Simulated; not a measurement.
# P8Pa6, revPBE: a self-consistent calculation at fixed positions

Program: an electronic-structure code (development build), plane waves with its own PAW datasets. The cell is strained, with displaced atoms. It was generated, and needn't be a real material. It carries a charge of +2 e.

## Input

Lengths are in Å, energies in eV and positions fractional. Keys for the starting density, mixing and convergence are left out.

```yaml
crystal:
  lattice:
    - [-4.215239, 4.199995, 4.190064]
    - [4.337932, -4.198791, 4.311554]
    - [4.149156, 4.132709, -4.18886]
  atoms:
    - { symbol: P, position: [0.190651, 0.17217, 0.14934] }
    - { symbol: P, position: [0.837089, 0.513631, 0.963903] }
    - { symbol: P, position: [0.501896, 0.007959, 0.386441] }
    - { symbol: P, position: [0.990019, 0.850281, 0.459477] }
    - { symbol: P, position: [0.301681, 0.442056, 0.979597] }
    - { symbol: P, position: [0.594447, 0.581479, 0.640661] }
    - { symbol: P, position: [0.965912, 0.350231, 0.56883] }
    - { symbol: P, position: [0.548013, 0.036545, 0.915178] }
    - { symbol: Pa, position: [0.233963, 0.694544, 0.418398] }
    - { symbol: Pa, position: [0.33481, 0.269656, 0.66226] }
    - { symbol: Pa, position: [0.741408, 0.845082, 0.081056] }
    - { symbol: Pa, position: [0.11752, 0.770108, 0.926578] }
    - { symbol: Pa, position: [0.661287, 0.391431, 0.242823] }
    - { symbol: Pa, position: [0.800189, 0.075038, 0.730355] }
kpoints:
  mp_grid: { grid: [3, 3, 3], shift: [0.0, 0.0, 0.0] }
magnetization:
  spin_polarized: false
scf:
  occupations: { method: cold, width: 0.0354 }
  lower_state_search: "off"
hamiltonian:
  pseudopotentials: { kind: paw }
  xc: revpbe
total_charge: 2
basis:
  ecutwfc: 420
```

## Result

- Free energy: -88067.7609 eV per cell, -6290.5543 eV per atom (its zero depends on the PAW datasets)
- Energy extrapolated to zero smearing: -88067.7603 eV per cell
- Valence electrons: 116
- k-points at the start of the run: 14
- Spin: not polarised

Electrons near each atom are the smooth valence density's integral over a sphere (radii in Å: P 1.39, Pa 1.40). The spheres may overlap, only waves up to 11 Å⁻¹ are summed, and the values aren't ionic charges.

| Atom | Electrons |
|---|---|
| P 1 | 4.47 |
| P 2 | 4.87 |
| P 3 | 4.80 |
| P 4 | 4.89 |
| P 5 | 4.77 |
| P 6 | 4.70 |
| P 7 | 4.56 |
| P 8 | 4.95 |
| Pa 9 | 9.70 |
| Pa 10 | 9.86 |
| Pa 11 | 9.71 |
| Pa 12 | 9.74 |
| Pa 13 | 9.68 |
| Pa 14 | 9.77 |

Long-wave Fourier components of the smooth valence density, as the integral over the cell of the density times exp(-iG·r), in electrons:

| h k l | d, Å | Re | Im |
|---|---|---|---|
| 0 1 0 | 6.093 | 1.95 | 3.01 |
| 1 -1 0 | 5.992 | -0.82 | -5.20 |
| 1 0 0 | 5.952 | -0.40 | 3.10 |
| 0 1 -1 | 5.948 | -4.99 | 0.96 |
| 1 0 -1 | 5.919 | -0.08 | 5.96 |
| 0 0 1 | 5.898 | 3.49 | 4.40 |
| 1 1 -1 | 4.250 | 0.87 | 6.80 |
| 1 -1 -1 | 4.242 | 12.7 | -5.93 |
| 1 -1 1 | 4.166 | -3.31 | 0.71 |
| 1 -2 0 | 3.506 | -1.78 | 17.2 |
| 0 2 -1 | 3.499 | -5.91 | 5.24 |
| 1 1 0 | 3.482 | 3.68 | 13.1 |
| 0 1 1 | 3.469 | 7.85 | 8.86 |
| 1 -2 1 | 3.457 | -4.11 | -15.1 |

This state isn't known to be the ground state.
